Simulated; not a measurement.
# O8Si4Ni2, r2SCAN: a self-consistent calculation at fixed positions

Program: an electronic-structure code (development build), plane waves with its own PAW datasets. The cell is a known structure type with other elements put in, then strained and with its atoms displaced. It was generated, and needn't be a real material.

## Input

Lengths are in Å, energies in eV and positions fractional. Keys for the starting density, mixing and convergence are left out.

```yaml
crystal:
  lattice:
    - [5.093726, 3.070907, -0.009324]
    - [5.083148, -3.053199, -0.055285]
    - [1.559913, -0.032327, -4.632226]
  atoms:
    - { symbol: O, position: [0.493127, 0.791091, 0.020587] }
    - { symbol: O, position: [0.204852, 0.504034, 0.483585] }
    - { symbol: O, position: [0.503985, 0.208583, 0.974434] }
    - { symbol: O, position: [0.790699, 0.496724, 0.514642] }
    - { symbol: Si, position: [0.920712, 0.708137, 0.37909] }
    - { symbol: Si, position: [0.289984, 0.080317, 0.121292] }
    - { symbol: Si, position: [0.077078, 0.294834, 0.632793] }
    - { symbol: Si, position: [0.706487, 0.923397, 0.878514] }
    - { symbol: Ni, position: [0.345594, 0.659249, 0.748463] }
    - { symbol: Ni, position: [0.655913, 0.34873, 0.244961] }
    - { symbol: O, position: [0.95553, 0.76801, 0.032282] }
    - { symbol: O, position: [0.226379, 0.050106, 0.477209] }
    - { symbol: O, position: [0.043116, 0.230144, 0.970168] }
    - { symbol: O, position: [0.76763, 0.962347, 0.523074] }
kpoints:
  mp_grid: { grid: [4, 4, 4], shift: [0.5, 0.0, 0.0] }
magnetization:
  spin_polarized: false
scf:
  occupations: { method: fermi_dirac }
  lower_state_search: "off"
hamiltonian:
  pseudopotentials: { kind: paw }
  xc: r2scan
basis:
  ecutwfc: 500
```

## Result

- Free energy: -18796.1979 eV per cell, -1342.5856 eV per atom (its zero depends on the PAW datasets)
- Energy extrapolated to zero smearing: -18796.0847 eV per cell
- Valence electrons: 100
- k-points at the start of the run: 32
- Spin: not polarised

Electrons near each atom are the smooth valence density's integral over a sphere (radii in Å: O 0.95, Si 1.40, Ni 1.38). The spheres may overlap, only waves up to 11 Å⁻¹ are summed, and the values aren't ionic charges.

| Atom | Electrons |
|---|---|
| O 1 | 5.91 |
| O 2 | 5.96 |
| O 3 | 5.93 |
| O 4 | 5.93 |
| Si 5 | 7.37 |
| Si 6 | 7.11 |
| Si 7 | 7.57 |
| Si 8 | 7.12 |
| Ni 9 | 17.37 |
| Ni 10 | 17.39 |
| O 11 | 6.04 |
| O 12 | 6.02 |
| O 13 | 6.08 |
| O 14 | 6.01 |

Long-wave Fourier components of the smooth valence density, as its integral over the cell times exp(-iG·r), in electrons:

| h k l | d, Å | Re | Im |
|---|---|---|---|
| 1 0 0 | 5.186 | -11.5 | 0.12 |
| 0 1 0 | 5.147 | -11.8 | 0.07 |
| 1 1 0 | 4.812 | 17.7 | -0.98 |
| 0 0 1 | 4.622 | 0.27 | 0.16 |
| 1 1 1 | 4.057 | 0.56 | -0.18 |
| 0 1 1 | 3.811 | -14.3 | 0.47 |
| 1 0 1 | 3.768 | 14.9 | 0.00 |
| 1 0 -1 | 3.202 | -27.2 | 0.67 |
| 0 1 -1 | 3.158 | 25.4 | -0.88 |
| 1 -1 0 | 3.062 | -7.70 | -0.08 |
| 1 1 -1 | 2.896 | 0.32 | -0.08 |
| 2 1 0 | 2.851 | -20.6 | 0.67 |
| 1 2 0 | 2.832 | -19.9 | 1.02 |
| 1 2 1 | 2.811 | -26.1 | 0.73 |

This state isn't known to be the ground state.
